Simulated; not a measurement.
# CuH6TeBa2, a composed functional: a self-consistent calculation at fixed positions

Program: an electronic-structure code (development build), plane waves with its own PAW datasets. The cell is a known structure type with other elements put in, at an estimated volume. It was generated, and needn't be a real material.

## Input

Lengths are in Å, energies in eV and positions fractional. Keys for the starting density, mixing and convergence are left out.

```yaml
crystal:
  lattice:
    - [0.0, 5.53181667, 0.0]
    - [5.53181667, 0.0, 0.0]
    - [2.76590833, 2.76590833, -4.27609186]
  atoms:
    - { symbol: Cu, position: [0.0, 0.0, 0.0] }
    - { symbol: H, position: [0.244, 0.263, 0.0] }
    - { symbol: H, position: [0.263, 0.756, 0.0] }
    - { symbol: H, position: [0.756, 0.737, 0.0] }
    - { symbol: H, position: [0.737, 0.244, 0.0] }
    - { symbol: Te, position: [0.5, 0.5, 0.0] }
    - { symbol: H, position: [0.281, 0.281, 0.438] }
    - { symbol: H, position: [0.719, 0.719, 0.562] }
    - { symbol: Ba, position: [0.75, 0.25, 0.5] }
    - { symbol: Ba, position: [0.25, 0.75, 0.5] }
kpoints:
  mp_grid: { grid: [4, 4, 4], shift: [0.0, 0.0, 0.5] }
magnetization:
  spin_polarized: false
scf:
  occupations: { method: fermi_dirac }
  lower_state_search: "off"
hamiltonian:
  pseudopotentials: { kind: paw }
  xc: { exchange: pbe, correlation: lyp }
basis:
  ecutwfc: 420
```

## Result

- Free energy: -25582.1987 eV per cell, -2558.2199 eV per atom (its zero depends on the PAW datasets)
- Energy extrapolated to zero smearing: -25582.1461 eV per cell
- Valence electrons: 61
- k-points at the start of the run: 12
- Spin: not polarised

Electrons near each atom are the smooth valence density's integral over a sphere (radii in Å: Cu 1.40, H 0.66, Te 1.40, Ba 1.40). The spheres may overlap, only waves up to 11 Å⁻¹ are summed, and the values aren't ionic charges.

| Atom | Electrons |
|---|---|
| Cu 1 | 18.43 |
| H 2 | 0.66 |
| H 3 | 0.66 |
| H 4 | 0.66 |
| H 5 | 0.66 |
| Te 6 | 14.49 |
| H 7 | 0.67 |
| H 8 | 0.67 |
| Ba 9 | 7.45 |
| Ba 10 | 7.45 |

Long-wave Fourier components of the smooth valence density, as its integral over the cell times exp(-iG·r), in electrons:

| h k l | d, Å | Re | Im |
|---|---|---|---|
| 0 1 0 | 4.645 | 4.16 | 0.00 |
| 0 1 1 | 4.645 | 4.16 | 0.00 |
| 1 0 0 | 4.645 | 4.16 | 0.00 |
| 1 0 1 | 4.645 | 4.16 | 0.00 |
| 0 0 1 | 4.276 | 19.1 | 0.00 |
| 1 -1 0 | 3.912 | 19.1 | 0.00 |
| 1 1 1 | 3.912 | 19.1 | 0.00 |
| 1 1 0 | 2.886 | 28.4 | 0.00 |
| 1 1 2 | 2.886 | 28.4 | 0.00 |
| 1 -1 1 | 2.886 | 28.4 | 0.00 |
| 1 -1 -1 | 2.886 | 28.4 | 0.00 |
| 0 2 1 | 2.766 | 27.3 | 0.00 |
| 2 0 1 | 2.766 | 27.3 | 0.00 |
| 0 1 2 | 2.534 | 5.87 | 0.00 |

This state isn't known to be the ground state.
